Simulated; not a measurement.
# Ba4Ge2S8, r2SCAN: a self-consistent calculation at fixed positions

Program: an electronic-structure code (development build), plane waves with its own PAW datasets. The cell is a known structure type with other elements put in, then strained and with its atoms displaced. It was generated, and needn't be a real material.

## Input

Lengths are in Å, energies in eV and positions fractional. Keys for the starting density, mixing and convergence are left out.

```yaml
crystal:
  lattice:
    - [6.617789, 0.00213, 0.00045]
    - [0.00216, 6.702415, 0.003485]
    - [-2.844085, 0.003343, 8.175262]
  atoms:
    - { symbol: Ba, position: [0.282593, 0.259894, 0.088819] }
    - { symbol: Ba, position: [0.7109, 0.744053, 0.919493] }
    - { symbol: Ba, position: [0.203451, 0.253881, 0.544484] }
    - { symbol: Ba, position: [0.784467, 0.759261, 0.450938] }
    - { symbol: Ge, position: [0.787382, 0.242744, 0.711212] }
    - { symbol: Ge, position: [0.208312, 0.739764, 0.293944] }
    - { symbol: S, position: [0.639064, 0.246454, 0.429036] }
    - { symbol: S, position: [0.361762, 0.74952, 0.542528] }
    - { symbol: S, position: [0.985539, 0.497942, 0.231952] }
    - { symbol: S, position: [0.010903, 0.998062, 0.775278] }
    - { symbol: S, position: [0.011031, 0.506997, 0.772933] }
    - { symbol: S, position: [0.002709, 0.012824, 0.220493] }
    - { symbol: S, position: [0.580474, 0.252652, 0.852789] }
    - { symbol: S, position: [0.391224, 0.747201, 0.128849] }
kpoints:
  mp_grid: { grid: [3, 3, 3], shift: [0.5, 0.5, 0.5] }
magnetization:
  spin_polarized: false
scf:
  occupations: { method: fermi_dirac }
  lower_state_search: "off"
hamiltonian:
  pseudopotentials: { kind: paw }
  xc: r2scan
basis:
  ecutwfc: 500
```

## Result

- Free energy: -39733.3823 eV per cell, -2838.0987 eV per atom (its zero depends on the PAW datasets)
- Energy extrapolated to zero smearing: -39733.3823 eV per cell
- Valence electrons: 116
- k-points at the start of the run: 14
- Spin: not polarised

Electrons near each atom are the smooth valence density's integral over a sphere (radii in Å: Ba 1.40, Ge 1.40, S 1.32). The spheres may overlap, only waves up to 11 Å⁻¹ are summed, and the values aren't ionic charges.

| Atom | Electrons |
|---|---|
| Ba 1 | 7.37 |
| Ba 2 | 7.33 |
| Ba 3 | 7.37 |
| Ba 4 | 7.36 |
| Ge 5 | 13.51 |
| Ge 6 | 13.79 |
| S 7 | 5.34 |
| S 8 | 5.54 |
| S 9 | 5.52 |
| S 10 | 5.47 |
| S 11 | 5.42 |
| S 12 | 5.44 |
| S 13 | 5.48 |
| S 14 | 5.45 |

Long-wave Fourier components of the smooth valence density, as its integral over the cell times exp(-iG·r), in electrons:

| h k l | d, Å | Re | Im |
|---|---|---|---|
| 0 0 1 | 8.175 | -8.23 | -1.05 |
| 0 1 0 | 6.702 | -0.82 | -0.25 |
| 1 0 0 | 6.250 | 12.1 | -0.92 |
| 1 0 -1 | 6.008 | 22.7 | 0.18 |
| 0 1 1 | 5.186 | 23.0 | 1.14 |
| 0 1 -1 | 5.181 | -23.9 | -1.16 |
| 1 1 0 | 4.573 | 10.8 | 1.36 |
| 1 -1 0 | 4.569 | -10.4 | 1.61 |
| 1 1 -1 | 4.474 | -10.6 | -0.72 |
| 1 -1 -1 | 4.474 | 11.4 | -1.40 |
| 1 0 1 | 4.327 | -27.1 | -0.44 |
| 1 0 -2 | 4.092 | -9.24 | -0.04 |
| 0 0 2 | 4.088 | -15.7 | 1.54 |
| 1 1 1 | 3.637 | -2.99 | -0.44 |

This state isn't known to be the ground state.
